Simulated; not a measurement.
# Cd2Rh4Co4, r2SCAN: a self-consistent calculation at fixed positions

Program: an electronic-structure code (development build), plane waves with its own PAW datasets. The cell is a known structure type with other elements put in, at an estimated volume. It was generated, and needn't be a real material.

## Input

Lengths are in Å, energies in eV and positions fractional. Keys for the starting density, mixing and convergence are left out.

```yaml
crystal:
  lattice:
    - [6.619129, 0.0, 0.0]
    - [0.0, 6.619129, 0.0]
    - [0.0, 0.0, 3.33504]
  atoms:
    - { symbol: Cd, position: [0.0, 0.0, 0.0] }
    - { symbol: Cd, position: [0.5, 0.5, 0.0] }
    - { symbol: Rh, position: [0.17621, 0.67621, 0.5] }
    - { symbol: Rh, position: [0.32379, 0.17621, 0.5] }
    - { symbol: Rh, position: [0.82379, 0.32379, 0.5] }
    - { symbol: Rh, position: [0.67621, 0.82379, 0.5] }
    - { symbol: Co, position: [0.3815, 0.8815, 0.0] }
    - { symbol: Co, position: [0.1185, 0.3815, 0.0] }
    - { symbol: Co, position: [0.6185, 0.1185, 0.0] }
    - { symbol: Co, position: [0.8815, 0.6185, 0.0] }
kpoints:
  mp_grid: { grid: [3, 3, 5], shift: [0.5, 0.5, 0.5] }
magnetization:
  spin_polarized: false
scf:
  occupations: { method: fermi_dirac }
  lower_state_search: "off"
hamiltonian:
  pseudopotentials: { kind: paw }
  xc: r2scan
basis:
  ecutwfc: 500
```

## Result

- Free energy: -62718.9805 eV per cell, -6271.8980 eV per atom (its zero depends on the PAW datasets)
- Energy extrapolated to zero smearing: -62718.7430 eV per cell
- Valence electrons: 176
- k-points at the start of the run: 9
- Spin: not polarised

Electrons near each atom are the smooth valence density's integral over a sphere (radii in Å: Cd 1.40, Rh 1.40, Co 1.39). The spheres may overlap, only waves up to 11 Å⁻¹ are summed, and the values aren't ionic charges.

| Atom | Electrons |
|---|---|
| Cd 1 | 18.94 |
| Cd 2 | 18.94 |
| Rh 3 | 16.25 |
| Rh 4 | 16.25 |
| Rh 5 | 16.25 |
| Rh 6 | 16.25 |
| Co 7 | 16.89 |
| Co 8 | 16.89 |
| Co 9 | 16.89 |
| Co 10 | 16.89 |

Long-wave Fourier components of the smooth valence density, as its integral over the cell times exp(-iG·r), in electrons:

| h k l | d, Å | Re | Im |
|---|---|---|---|
| 1 1 0 | 4.680 | -9.89 | 0.00 |
| 1 -1 0 | 4.680 | -9.89 | 0.00 |
| 0 0 1 | 3.335 | 35.3 | 0.00 |
| 0 2 0 | 3.310 | 5.23 | 0.00 |
| 2 0 0 | 3.310 | 5.23 | 0.00 |
| 1 2 0 | 2.960 | 3.48 | 0.00 |
| 1 -2 0 | 2.960 | -3.48 | 0.00 |
| 2 1 0 | 2.960 | -3.48 | 0.00 |
| 2 -1 0 | 2.960 | 3.48 | 0.00 |
| 1 1 1 | 2.716 | 7.05 | 0.00 |
| 1 1 -1 | 2.716 | 7.05 | 0.00 |
| 1 -1 1 | 2.716 | 7.05 | 0.00 |
| 1 -1 -1 | 2.716 | 7.05 | 0.00 |
| 0 2 1 | 2.349 | 45.6 | 0.00 |

This state isn't known to be the ground state.
